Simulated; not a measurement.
# Ni2Cl2O2, HSE06: a self-consistent calculation at fixed positions

Program: an electronic-structure code (development build), plane waves with its own PAW datasets. The cell is a known structure type with other elements put in, at an estimated volume. It was generated, and needn't be a real material.

## Input

Lengths are in Å, energies in eV and positions fractional. Keys for the starting density, mixing and convergence are left out.

```yaml
crystal:
  lattice:
    - [3.72795135, 0.0, 0.0]
    - [0.0, 7.80798804, 0.0]
    - [0.0, 0.0, 3.25653353]
  atoms:
    - { symbol: Ni, position: [0.25, 0.11568, 0.75], spin: 2.0 }
    - { symbol: Ni, position: [0.75, 0.88432, 0.25], spin: 2.0 }
    - { symbol: Cl, position: [0.25, 0.33003, 0.25] }
    - { symbol: Cl, position: [0.75, 0.66997, 0.75] }
    - { symbol: O, position: [0.25, 0.95168, 0.25] }
    - { symbol: O, position: [0.75, 0.04832, 0.75] }
kpoints:
  mp_grid: { grid: [5, 3, 6], shift: [0, 0, 0] }
magnetization:
  spin_polarized: true
scf:
  occupations: { method: fermi_dirac }
hamiltonian:
  pseudopotentials: { kind: paw }
  xc: hse06
basis:
  ecutwfc: 420
```

## Result

- Free energy: -14969.5521 eV per cell, -2494.9254 eV per atom (its zero depends on the PAW datasets)
- Energy extrapolated to zero smearing: -14969.5287 eV per cell
- Valence electrons: 62
- k-points at the start of the run: 24
- Spin: collinear
- Total spin moment of the cell: about 2.0 μB

Electrons near each atom are the smooth valence density's integral over a sphere (radii in Å: Ni 1.38, Cl 1.28, O 0.95). The spheres may overlap, only waves up to 11 Å⁻¹ are summed, and the values aren't ionic charges. The spin moments are the program's own, from other spheres that don't overlap.

| Atom | Electrons | Spin moment, μB |
|---|---|---|
| Ni 1 | 17.84 | 1.26 |
| Ni 2 | 17.84 | 1.26 |
| Cl 3 | 6.18 | -0.06 |
| Cl 4 | 6.18 | -0.06 |
| O 5 | 5.64 | -0.24 |
| O 6 | 5.64 | -0.24 |

Long-wave Fourier components of the smooth valence density, as its integral over the cell times exp(-iG·r), in electrons:

| h k l | d, Å | Re | Im |
|---|---|---|---|
| 0 1 0 | 7.808 | 30.3 | 0.00 |
| 0 2 0 | 3.904 | 6.65 | 0.00 |
| 1 1 0 | 3.364 | -22.8 | 0.00 |
| 1 -1 0 | 3.364 | 22.8 | 0.00 |
| 0 1 1 | 3.006 | 14.3 | 0.00 |
| 0 1 -1 | 3.006 | -14.3 | 0.00 |
| 1 2 0 | 2.696 | -15.8 | 0.00 |
| 1 -2 0 | 2.696 | 15.8 | 0.00 |
| 0 3 0 | 2.603 | -3.88 | 0.00 |
| 0 2 1 | 2.501 | 32.9 | 0.00 |
| 0 2 -1 | 2.501 | -32.9 | 0.00 |
| 1 0 1 | 2.453 | 11.7 | 0.00 |
| 1 0 -1 | 2.453 | -11.7 | 0.00 |
| 1 1 1 | 2.340 | 12.6 | 0.00 |

This state isn't known to be the ground state.
